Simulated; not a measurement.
# BAs, r2SCAN: a self-consistent calculation at fixed positions

Program: an electronic-structure code (development build), plane waves with its own PAW datasets. The cell is a known structure type with other elements put in, at an estimated volume, with no exact symmetry. It was generated, and needn't be a real material.

## Input

Lengths are in Å, energies in eV and positions fractional. Keys for the starting density, mixing and convergence are left out.

```yaml
crystal:
  lattice:
    - [0.0551939, 2.42317608, 2.47082233]
    - [2.46264679, 0.0260057, 2.50001153]
    - [2.46945741, 2.45917489, 0.01919509]
  atoms:
    - { symbol: B, position: [0.001328, 0.978915, 0.998054] }
    - { symbol: As, position: [0.544773, 0.472495, 0.511823] }
kpoints:
  mp_grid: { grid: [6, 6, 6], shift: [0.5, 0.5, 0.5] }
magnetization:
  spin_polarized: false
scf:
  occupations: { method: fermi_dirac, width: 0.1376 }
  lower_state_search: "off"
hamiltonian:
  pseudopotentials: { kind: paw }
  xc: r2scan
basis:
  ecutwfc: 500
```

## Result

- Free energy: -5019.0370 eV per cell, -2509.5185 eV per atom (its zero depends on the PAW datasets)
- Energy extrapolated to zero smearing: -5019.0158 eV per cell
- Valence electrons: 18
- k-points at the start of the run: 108
- Spin: not polarised

Electrons near each atom are the smooth valence density's integral over a sphere (radii in Å: B 1.15, As 1.40). The spheres may overlap, only waves up to 11 Å⁻¹ are summed, and the values aren't ionic charges.

| Atom | Electrons |
|---|---|
| B 1 | 2.40 |
| As 2 | 13.96 |

Long-wave Fourier components of the smooth valence density, as its integral over the cell times exp(-iG·r), in electrons:

| h k l | d, Å | Re | Im |
|---|---|---|---|
| 1 1 1 | 2.865 | -8.36 | 1.94 |
| 0 0 1 | 2.835 | -8.44 | 0.73 |
| 0 1 0 | 2.823 | -8.32 | -1.50 |
| 1 0 0 | 2.779 | -8.00 | 2.64 |
| 1 1 0 | 2.475 | 9.46 | -0.82 |
| 0 1 1 | 2.438 | 9.32 | 0.96 |
| 1 0 1 | 2.428 | 8.79 | -2.94 |
| 1 2 1 | 1.754 | 6.35 | -0.01 |
| 1 1 2 | 1.742 | 6.07 | -1.52 |
| 0 1 -1 | 1.737 | 6.07 | 1.51 |
| 2 1 1 | 1.729 | 5.60 | -2.69 |
| 1 0 -1 | 1.720 | 6.08 | -1.24 |
| 1 -1 0 | 1.698 | 5.48 | -2.62 |
| 2 2 1 | 1.498 | -4.87 | 1.49 |

This state isn't known to be the ground state.
